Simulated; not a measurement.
# W4Tl4, r2SCAN: a self-consistent calculation at fixed positions

Program: an electronic-structure code (development build), plane waves with its own PAW datasets. The cell is a known structure type with other elements put in, then strained and with its atoms displaced. It was generated, and needn't be a real material.

## Input

Lengths are in Å, energies in eV and positions fractional. Keys for the starting density, mixing and convergence are left out.

```yaml
crystal:
  lattice:
    - [6.773328, -0.037011, -0.118111]
    - [-0.034024, 6.365306, 0.162146]
    - [-0.061496, 0.091836, 3.594839]
  atoms:
    - { symbol: W, position: [0.162707, 0.983416, 0.239089] }
    - { symbol: W, position: [0.841425, 0.015589, 0.74601] }
    - { symbol: W, position: [0.670429, 0.503172, 0.774357] }
    - { symbol: W, position: [0.33219, 0.493885, 0.254602] }
    - { symbol: Tl, position: [0.615577, 0.202772, 0.278583] }
    - { symbol: Tl, position: [0.378501, 0.82712, 0.775157] }
    - { symbol: Tl, position: [0.118342, 0.291147, 0.77849] }
    - { symbol: Tl, position: [0.872025, 0.686742, 0.266111] }
kpoints:
  mp_grid: { grid: [3, 3, 5], shift: [0.5, 0.0, 0.5] }
magnetization:
  spin_polarized: false
scf:
  occupations: { method: fermi_dirac, width: 0.0339 }
  lower_state_search: "off"
hamiltonian:
  pseudopotentials: { kind: paw }
  xc: r2scan
basis:
  ecutwfc: 500
```

## Result

- Free energy: -87409.2757 eV per cell, -10926.1595 eV per atom (its zero depends on the PAW datasets)
- Energy extrapolated to zero smearing: -87409.2676 eV per cell
- Valence electrons: 108
- k-points at the start of the run: 23
- Spin: not polarised

Electrons near each atom are the smooth valence density's integral over a sphere (radii in Å: W 1.40, Tl 1.40). The spheres may overlap, only waves up to 11 Å⁻¹ are summed, and the values aren't ionic charges.

| Atom | Electrons |
|---|---|
| W 1 | 12.66 |
| W 2 | 12.54 |
| W 3 | 12.56 |
| W 4 | 12.42 |
| Tl 5 | 11.85 |
| Tl 6 | 11.80 |
| Tl 7 | 11.89 |
| Tl 8 | 11.84 |

Long-wave Fourier components of the smooth valence density, as its integral over the cell times exp(-iG·r), in electrons:

| h k l | d, Å | Re | Im |
|---|---|---|---|
| 1 0 0 | 6.770 | 0.67 | 0.11 |
| 0 1 0 | 6.359 | 1.17 | -1.44 |
| 1 -1 0 | 4.657 | 11.0 | -2.68 |
| 1 1 0 | 4.613 | 12.1 | -2.37 |
| 0 0 1 | 3.590 | 1.95 | -0.13 |
| 2 0 0 | 3.385 | -14.2 | 0.40 |
| 1 0 -1 | 3.217 | 7.17 | -3.30 |
| 0 1 1 | 3.196 | 1.02 | 2.74 |
| 0 2 0 | 3.179 | 9.07 | 0.72 |
| 1 0 1 | 3.128 | -6.30 | -1.72 |
| 0 1 -1 | 3.060 | -1.96 | -1.79 |
| 2 -1 0 | 3.000 | 25.7 | 1.63 |
| 2 1 0 | 2.976 | -22.0 | -0.95 |
| 1 -1 -1 | 2.930 | 19.0 | 1.17 |

This state isn't known to be the ground state.
